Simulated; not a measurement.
# Ag12Cl4Se4, r2SCAN: a self-consistent calculation at fixed positions

Program: an electronic-structure code (development build), plane waves with its own PAW datasets. The cell is a crystal's, with a point defect. It was generated, and needn't be a real material.

## Input

Lengths are in Å, energies in eV and positions fractional. Keys for the starting density, mixing and convergence are left out.

```yaml
crystal:
  lattice:
    - [4.775196, 4.768055, -4.667511]
    - [-4.808069, 4.80869, 4.675273]
    - [4.867545, -0.012555, 4.747304]
  atoms:
    - { symbol: Ag, position: [0.306176, 0.084424, 0.235987] }
    - { symbol: Ag, position: [0.814373, 0.604619, 0.247328] }
    - { symbol: Ag, position: [0.076929, 0.350341, 0.764647] }
    - { symbol: Ag, position: [0.56083, 0.821174, 0.78219] }
    - { symbol: Ag, position: [0.412696, 0.098248, 0.709664] }
    - { symbol: Ag, position: [0.8884, 0.585893, 0.682497] }
    - { symbol: Ag, position: [0.167625, 0.346834, 0.190817] }
    - { symbol: Cl, position: [0.696409, 0.894178, 0.21897] }
    - { symbol: Ag, position: [0.723657, 0.290962, 0.95207] }
    - { symbol: Ag, position: [0.229544, 0.799681, 0.92378] }
    - { symbol: Ag, position: [0.000755, 0.030967, 0.456722] }
    - { symbol: Ag, position: [0.456793, 0.51053, 0.465663] }
    - { symbol: Cl, position: [0.018639, 0.983926, 0.989162] }
    - { symbol: Cl, position: [0.509389, 0.487627, 0.961881] }
    - { symbol: Cl, position: [0.741198, 0.198882, 0.483644] }
    - { symbol: Ag, position: [0.230167, 0.758114, 0.501295] }
    - { symbol: Se, position: [0.246514, 0.263065, 0.54562] }
    - { symbol: Se, position: [0.778976, 0.746307, 0.524871] }
    - { symbol: Se, position: [0.527154, 0.040872, 0.013016] }
    - { symbol: Se, position: [0.024891, 0.527783, 0.009883] }
kpoints:
  mp_grid: { grid: [3, 3, 3], shift: [0.0, 0.5, 0.5] }
magnetization:
  spin_polarized: false
scf:
  occupations: { method: gaussian, width: 0.0379 }
  lower_state_search: "off"
hamiltonian:
  pseudopotentials: { kind: paw }
  xc: r2scan
basis:
  ecutwfc: 500
```

## Result

- Free energy: -117492.3752 eV per cell, -5874.6188 eV per atom (its zero depends on the PAW datasets)
- Energy extrapolated to zero smearing: -117492.3733 eV per cell
- Valence electrons: 320
- k-points at the start of the run: 14
- Spin: not polarised

Electrons near each atom are the smooth valence density's integral over a sphere (radii in Å: Ag 1.40, Cl 1.28, Se 1.40). The spheres may overlap, only waves up to 11 Å⁻¹ are summed, and the values aren't ionic charges.

| Atom | Electrons |
|---|---|
| Ag 1 | 18.08 |
| Ag 2 | 18.16 |
| Ag 3 | 18.30 |
| Ag 4 | 18.01 |
| Ag 5 | 18.13 |
| Ag 6 | 18.33 |
| Ag 7 | 18.01 |
| Cl 8 | 6.20 |
| Ag 9 | 18.22 |
| Ag 10 | 18.12 |
| Ag 11 | 18.12 |
| Ag 12 | 18.09 |
| Cl 13 | 6.18 |
| Cl 14 | 6.17 |
| Cl 15 | 6.16 |
| Ag 16 | 17.89 |
| Se 17 | 15.63 |
| Se 18 | 15.66 |
| Se 19 | 15.53 |
| Se 20 | 15.44 |

Long-wave Fourier components of the smooth valence density, as its integral over the cell times exp(-iG·r), in electrons:

| h k l | d, Å | Re | Im |
|---|---|---|---|
| 0 1 0 | 7.809 | -5.64 | -0.10 |
| 1 0 0 | 7.765 | 10.0 | -25.7 |
| 0 0 1 | 6.797 | -9.48 | 20.6 |
| 1 -1 0 | 6.690 | -8.63 | -22.2 |
| 0 1 -1 | 5.172 | 10.4 | -15.0 |
| 1 0 1 | 5.144 | -10.2 | -1.38 |
| 1 0 -1 | 5.085 | -2.80 | 18.7 |
| 0 1 1 | 5.083 | -8.21 | -16.4 |
| 1 -1 1 | 4.829 | -80.0 | -39.3 |
| 1 1 0 | 4.788 | -61.5 | -20.9 |
| 1 -1 -1 | 4.709 | -62.4 | 35.6 |
| 1 -2 0 | 4.052 | -22.0 | 2.13 |
| 2 -1 0 | 4.034 | 17.3 | 5.11 |
| 1 1 -1 | 3.921 | -17.3 | 6.21 |

This state isn't known to be the ground state.
